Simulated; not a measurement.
# Fe2C2O6, PBE +U: a self-consistent calculation at fixed positions

Program: an electronic-structure code (development build), plane waves with its own PAW datasets. The cell matches entry 9014204 of the Crystallography Open Database, at 1.032 times its volume per atom.

## Input

Lengths are in Å, energies in eV and positions fractional. Keys for the starting density, mixing and convergence are left out.

```yaml
crystal:
  lattice:
    - [2.20216871, 1.2714265, 4.25139837]
    - [-2.20216871, 1.2714265, 4.25139837]
    - [0.0, -2.5428429, 4.25139837]
  atoms:
    - { symbol: Fe, position: [0.0, 0.0, 0.0], spin: 4.0 }
    - { symbol: Fe, position: [0.5, 0.5, 0.5], spin: 4.0 }
    - { symbol: C, position: [0.25, 0.25, 0.25] }
    - { symbol: C, position: [0.75, 0.75, 0.75] }
    - { symbol: O, position: [0.5401, 0.9599, 0.25] }
    - { symbol: O, position: [0.25, 0.5401, 0.9599] }
    - { symbol: O, position: [0.9599, 0.25, 0.5401] }
    - { symbol: O, position: [0.4599, 0.0401, 0.75] }
    - { symbol: O, position: [0.75, 0.4599, 0.0401] }
    - { symbol: O, position: [0.0401, 0.75, 0.4599] }
kpoints:
  mp_grid: { grid: [5, 5, 5], shift: [0.0, 0.0, 0.0] }
magnetization:
  spin_polarized: true
scf:
  occupations: { method: gaussian, width: 0.2796 }
hamiltonian:
  pseudopotentials: { kind: paw }
  xc: pbe
  hubbard:
    projectors: all-electron-ortho-atomic
    sites: [{ species: Fe, l: d, u_eff: 6.71 }]
basis:
  ecutwfc: 420
```

## Result

- Free energy: -12856.1979 eV per cell, -1285.6198 eV per atom (its zero depends on the PAW datasets)
- Energy extrapolated to zero smearing: -12856.1979 eV per cell
- Valence electrons: 76
- k-points at the start of the run: 63 (the crystal's symmetry wasn't imposed)
- Spin: collinear, with every site's spin moment under 0.01 μB

Electrons near each atom are the smooth valence density's integral over a sphere (radii in Å: Fe 1.40, C 1.06, O 0.95). The spheres may overlap, only waves up to 11 Å⁻¹ are summed, and the values aren't ionic charges.

| Atom | Electrons |
|---|---|
| Fe 1 | 17.21 |
| Fe 2 | 17.21 |
| C 3 | 6.09 |
| C 4 | 6.09 |
| O 5 | 6.12 |
| O 6 | 6.12 |
| O 7 | 6.12 |
| O 8 | 6.12 |
| O 9 | 6.12 |
| O 10 | 6.12 |

Long-wave Fourier components of the smooth valence density, as its integral over the cell times exp(-iG·r), in electrons:

| h k l | d, Å | Re | Im |
|---|---|---|---|
| 1 1 0 | 3.273 | 14.8 | 0.00 |
| 0 1 1 | 3.273 | 14.8 | 0.00 |
| 1 0 1 | 3.273 | 14.8 | 0.00 |
| 1 2 1 | 2.446 | 27.0 | 0.00 |
| 2 1 1 | 2.446 | 27.0 | 0.00 |
| 1 1 2 | 2.446 | 27.0 | 0.00 |
| 0 1 -1 | 2.202 | 11.7 | 0.00 |
| 1 0 -1 | 2.202 | 11.7 | 0.00 |
| 1 -1 0 | 2.202 | 11.7 | 0.00 |
| 2 2 2 | 2.126 | -4.39 | 0.00 |
| 1 2 0 | 1.955 | -14.3 | 0.00 |
| 2 1 0 | 1.955 | 14.3 | 0.00 |
| 0 2 1 | 1.955 | 14.3 | 0.00 |
| 2 0 1 | 1.955 | -14.3 | 0.00 |

This state isn't known to be the ground state.
